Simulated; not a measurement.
# Ni5Ho, RPBE: a self-consistent calculation at fixed positions

Program: an electronic-structure code (development build), plane waves with its own PAW datasets. The cell is a known structure type with other elements put in, at an estimated volume. It was generated, and needn't be a real material.

## Input

Lengths are in Å, energies in eV and positions fractional. Keys for the starting density, mixing and convergence are left out.

```yaml
crystal:
  lattice:
    - [4.78912618, 0.0, 0.0]
    - [-2.39456358, 4.14750775, 0.0]
    - [0.0, 0.0, 3.85309654]
  atoms:
    - { symbol: Ni, position: [0.3333, 0.6667, 0.0] }
    - { symbol: Ni, position: [0.6666, 0.3333, 0.0] }
    - { symbol: Ho, position: [0.0, 0.0, 0.0] }
    - { symbol: Ni, position: [0.5, 0.0, 0.5] }
    - { symbol: Ni, position: [0.5, 0.5, 0.5] }
    - { symbol: Ni, position: [0.0, 0.5, 0.5] }
kpoints:
  mp_grid: { grid: [4, 4, 5], shift: [0.0, 0.0, 0.5] }
magnetization:
  spin_polarized: false
scf:
  occupations: { method: fermi_dirac }
  lower_state_search: "off"
hamiltonian:
  pseudopotentials: { kind: paw }
  xc: rpbe
basis:
  ecutwfc: 420
```

## Result

- Free energy: -40553.2563 eV per cell, -6758.8761 eV per atom (its zero depends on the PAW datasets)
- Energy extrapolated to zero smearing: -40552.7883 eV per cell
- Valence electrons: 111
- k-points at the start of the run: 21
- Spin: not polarised

Electrons near each atom are the smooth valence density's integral over a sphere (radii in Å: Ni 1.38, Ho 1.40). The spheres may overlap, only waves up to 11 Å⁻¹ are summed, and the values aren't ionic charges.

| Atom | Electrons |
|---|---|
| Ni 1 | 18.00 |
| Ni 2 | 18.00 |
| Ho 3 | 19.16 |
| Ni 4 | 17.99 |
| Ni 5 | 17.99 |
| Ni 6 | 17.99 |

Long-wave Fourier components of the smooth valence density, as its integral over the cell times exp(-iG·r), in electrons:

| h k l | d, Å | Re | Im |
|---|---|---|---|
| 0 1 0 | 4.147 | -14.5 | 0.00 |
| 1 -1 0 | 4.147 | -14.6 | 0.00 |
| 1 0 0 | 4.147 | -14.6 | 0.00 |
| 0 0 1 | 3.853 | 0.72 | 0.00 |
| 0 1 1 | 2.823 | 13.0 | 0.00 |
| 0 1 -1 | 2.823 | 13.0 | 0.00 |
| 1 0 1 | 2.823 | 13.0 | 0.00 |
| 1 0 -1 | 2.823 | 13.0 | 0.00 |
| 1 -1 1 | 2.823 | 13.0 | 0.00 |
| 1 -1 -1 | 2.823 | 13.0 | 0.00 |
| 1 -2 0 | 2.395 | 23.2 | 0.01 |
| 1 1 0 | 2.395 | 23.2 | 0.01 |
| 2 -1 0 | 2.395 | 23.2 | 0.02 |
| 0 2 0 | 2.074 | 31.2 | 0.00 |

This state isn't known to be the ground state.
